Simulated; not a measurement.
# U2, a composed functional: a self-consistent calculation at fixed positions

Program: an electronic-structure code (development build), plane waves with its own PAW datasets. The cell matches entry 4124713 of the Crystallography Open Database, at 1.000 times its volume per atom.

## Input

Lengths are in Å, energies in eV and positions fractional. Keys for the starting density, mixing and convergence are left out.

```yaml
crystal:
  lattice:
    - [1.426, 2.9325, 0.0]
    - [1.426, -2.9325, 0.0]
    - [0.0, 0.0, -4.945]
  atoms:
    - { symbol: U, position: [0.105, 0.895, 0.75] }
    - { symbol: U, position: [0.895, 0.105, 0.25] }
kpoints:
  mp_grid: { grid: [7, 7, 4], shift: [0.5, 0.5, 0.0] }
magnetization:
  spin_polarized: false
scf:
  occupations: { method: fermi_dirac, width: 0.0296 }
  lower_state_search: "off"
hamiltonian:
  pseudopotentials: { kind: paw }
  xc: { exchange: { rpw86: 0.3, slater: 0.7 }, correlation: lyp }
basis:
  ecutwfc: 420
```

## Result

- Free energy: -27521.2122 eV per cell, -13760.6061 eV per atom (its zero depends on the PAW datasets)
- Energy extrapolated to zero smearing: -27521.2041 eV per cell
- Valence electrons: 28
- k-points at the start of the run: 48
- Spin: not polarised

Electrons near each atom are the smooth valence density's integral over a sphere (radii in Å: U 1.40). The spheres may overlap, only waves up to 11 Å⁻¹ are summed, and the values aren't ionic charges.

| Atom | Electrons |
|---|---|
| U 1 | 11.54 |
| U 2 | 11.54 |

Long-wave Fourier components of the smooth valence density, as the integral over the cell of the density times exp(-iG·r), in electrons:

| h k l | d, Å | Re | Im |
|---|---|---|---|
| 1 -1 0 | 2.933 | 2.65 | 0.00 |
| 0 1 0 | 2.565 | 6.37 | 0.00 |
| 1 0 0 | 2.565 | 6.37 | 0.00 |
| 1 -1 1 | 2.522 | 7.38 | 0.00 |
| 1 -1 -1 | 2.522 | -7.38 | 0.00 |
| 0 0 2 | 2.473 | -7.21 | 0.00 |
| 0 1 1 | 2.277 | -3.53 | 0.00 |
| 0 1 -1 | 2.277 | 3.53 | 0.00 |
| 1 0 1 | 2.277 | 3.53 | 0.00 |
| 1 0 -1 | 2.277 | -3.53 | 0.00 |
| 1 -1 2 | 1.890 | -0.70 | 0.00 |
| 1 -1 -2 | 1.890 | -0.70 | 0.00 |
| 0 1 2 | 1.780 | -1.70 | 0.00 |
| 0 1 -2 | 1.780 | -1.70 | 0.00 |

This state isn't known to be the ground state.
